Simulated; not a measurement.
# GeBaAg2Se4, PBE: a self-consistent calculation at fixed positions

Program: an electronic-structure code (development build), plane waves with its own PAW datasets. The cell is strained, with displaced atoms. It was generated, and needn't be a real material.

## Input

Lengths are in Å, energies in eV and positions fractional. Keys for the starting density, mixing and convergence are left out.

```yaml
crystal:
  lattice:
    - [-3.616538, 3.654531, 4.206223]
    - [3.581431, -3.615546, 4.141891]
    - [3.590782, 3.590518, -4.171915]
  atoms:
    - { symbol: Ge, position: [0.564411, 0.514723, 0.047384] }
    - { symbol: Ba, position: [0.011439, 0.005593, 0.998009] }
    - { symbol: Ag, position: [0.689196, 0.169689, 0.448853] }
    - { symbol: Ag, position: [0.323772, 0.824567, 0.554551] }
    - { symbol: Se, position: [0.835377, 0.867854, 0.37922] }
    - { symbol: Se, position: [0.489394, 0.47114, 0.622369] }
    - { symbol: Se, position: [0.166702, 0.587281, 0.026162] }
    - { symbol: Se, position: [0.429724, 0.060184, 0.95123] }
kpoints:
  mp_grid: { grid: [4, 4, 4], shift: [0.5, 0.5, 0.5] }
magnetization:
  spin_polarized: false
scf:
  occupations: { method: fermi_dirac }
  lower_state_search: "off"
hamiltonian:
  pseudopotentials: { kind: paw }
  xc: pbe
basis:
  ecutwfc: 420
```

## Result

- Free energy: -47304.7410 eV per cell, -5913.0926 eV per atom (its zero depends on the PAW datasets)
- Energy extrapolated to zero smearing: -47304.7278 eV per cell
- Valence electrons: 126
- k-points at the start of the run: 32
- Spin: not polarised

Electrons near each atom are the smooth valence density's integral over a sphere (radii in Å: Ge 1.40, Ba 1.40, Ag 1.40, Se 1.40). The spheres may overlap, only waves up to 11 Å⁻¹ are summed, and the values aren't ionic charges.

| Atom | Electrons |
|---|---|
| Ge 1 | 13.04 |
| Ba 2 | 7.38 |
| Ag 3 | 18.09 |
| Ag 4 | 18.28 |
| Se 5 | 15.40 |
| Se 6 | 14.99 |
| Se 7 | 14.91 |
| Se 8 | 15.41 |

Long-wave Fourier components of the smooth valence density, as the integral over the cell of the density times exp(-iG·r), in electrons:

| h k l | d, Å | Re | Im |
|---|---|---|---|
| 1 0 0 | 5.497 | -30.5 | -2.29 |
| 1 0 -1 | 5.463 | -11.3 | -5.58 |
| 0 1 -1 | 5.446 | -18.2 | 3.96 |
| 0 1 0 | 5.418 | 6.90 | 11.2 |
| 1 -1 0 | 5.115 | -8.90 | -4.27 |
| 0 0 1 | 5.079 | -5.98 | -1.01 |
| 1 1 -1 | 4.174 | -36.0 | -9.15 |
| 1 -1 1 | 3.622 | 11.1 | -12.1 |
| 1 -1 -1 | 3.586 | -0.85 | -4.55 |
| 2 0 -1 | 3.254 | 31.2 | -31.7 |
| 1 1 0 | 3.226 | 25.3 | 18.9 |
| 1 1 -2 | 3.224 | 34.5 | 32.3 |
| 0 2 -1 | 3.214 | 35.3 | -36.5 |
| 2 -1 0 | 3.035 | 0.75 | 37.3 |

This state isn't known to be the ground state.
